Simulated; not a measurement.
# SrAs2Ag4, r2SCAN: a self-consistent calculation at fixed positions

Program: an electronic-structure code (development build), plane waves with its own PAW datasets. The cell is a known structure type with other elements put in, at an estimated volume. It was generated, and needn't be a real material.

## Input

Lengths are in Å, energies in eV and positions fractional. Keys for the starting density, mixing and convergence are left out.

```yaml
crystal:
  lattice:
    - [2.228711, 3.860236, 0.0]
    - [-2.228711, 3.860236, 0.0]
    - [0.0, -2.573491, 8.290541]
  atoms:
    - { symbol: Sr, position: [0.0, 0.0, 0.0] }
    - { symbol: As, position: [0.2474, 0.2474, 0.7422] }
    - { symbol: As, position: [0.7526, 0.7526, 0.2578] }
    - { symbol: Ag, position: [0.1434, 0.1434, 0.4302] }
    - { symbol: Ag, position: [0.8566, 0.8566, 0.5698] }
    - { symbol: Ag, position: [0.4385, 0.4385, 0.3155] }
    - { symbol: Ag, position: [0.5615, 0.5615, 0.6845] }
kpoints:
  mp_grid: { grid: [5, 5, 2], shift: [0.0, 0.0, 0.5] }
magnetization:
  spin_polarized: false
scf:
  occupations: { method: fermi_dirac }
  lower_state_search: "off"
hamiltonian:
  pseudopotentials: { kind: paw }
  xc: r2scan
basis:
  ecutwfc: 500
```

## Result

- Free energy: -43702.1815 eV per cell, -6243.1688 eV per atom (its zero depends on the PAW datasets)
- Energy extrapolated to zero smearing: -43702.1644 eV per cell
- Valence electrons: 116
- k-points at the start of the run: 15
- Spin: not polarised

Electrons near each atom are the smooth valence density's integral over a sphere (radii in Å: Sr 1.40, As 1.40, Ag 1.40). The spheres may overlap, only waves up to 11 Å⁻¹ are summed, and the values aren't ionic charges.

| Atom | Electrons |
|---|---|
| Sr 1 | 7.98 |
| As 2 | 14.22 |
| As 3 | 14.22 |
| Ag 4 | 18.21 |
| Ag 5 | 18.21 |
| Ag 6 | 18.25 |
| Ag 7 | 18.25 |

Long-wave Fourier components of the smooth valence density, as its integral over the cell times exp(-iG·r), in electrons:

| h k l | d, Å | Re | Im |
|---|---|---|---|
| 0 0 1 | 8.290 | -39.4 | 0.00 |
| 0 0 2 | 4.145 | -19.0 | 0.00 |
| 1 0 0 | 3.815 | -2.71 | 0.00 |
| 0 1 0 | 3.815 | -2.71 | 0.00 |
| 1 1 -1 | 3.815 | -2.70 | 0.00 |
| 1 0 -1 | 3.687 | -3.13 | 0.00 |
| 1 1 0 | 3.687 | -3.12 | 0.00 |
| 0 1 -1 | 3.687 | -3.13 | 0.00 |
| 1 0 1 | 3.280 | 3.01 | 0.00 |
| 0 1 1 | 3.280 | 3.01 | 0.00 |
| 1 1 -2 | 3.280 | 3.02 | 0.00 |
| 1 0 -2 | 3.050 | 10.0 | 0.00 |
| 1 1 1 | 3.050 | 10.1 | 0.00 |
| 0 1 -2 | 3.050 | 10.0 | 0.00 |

This state isn't known to be the ground state.
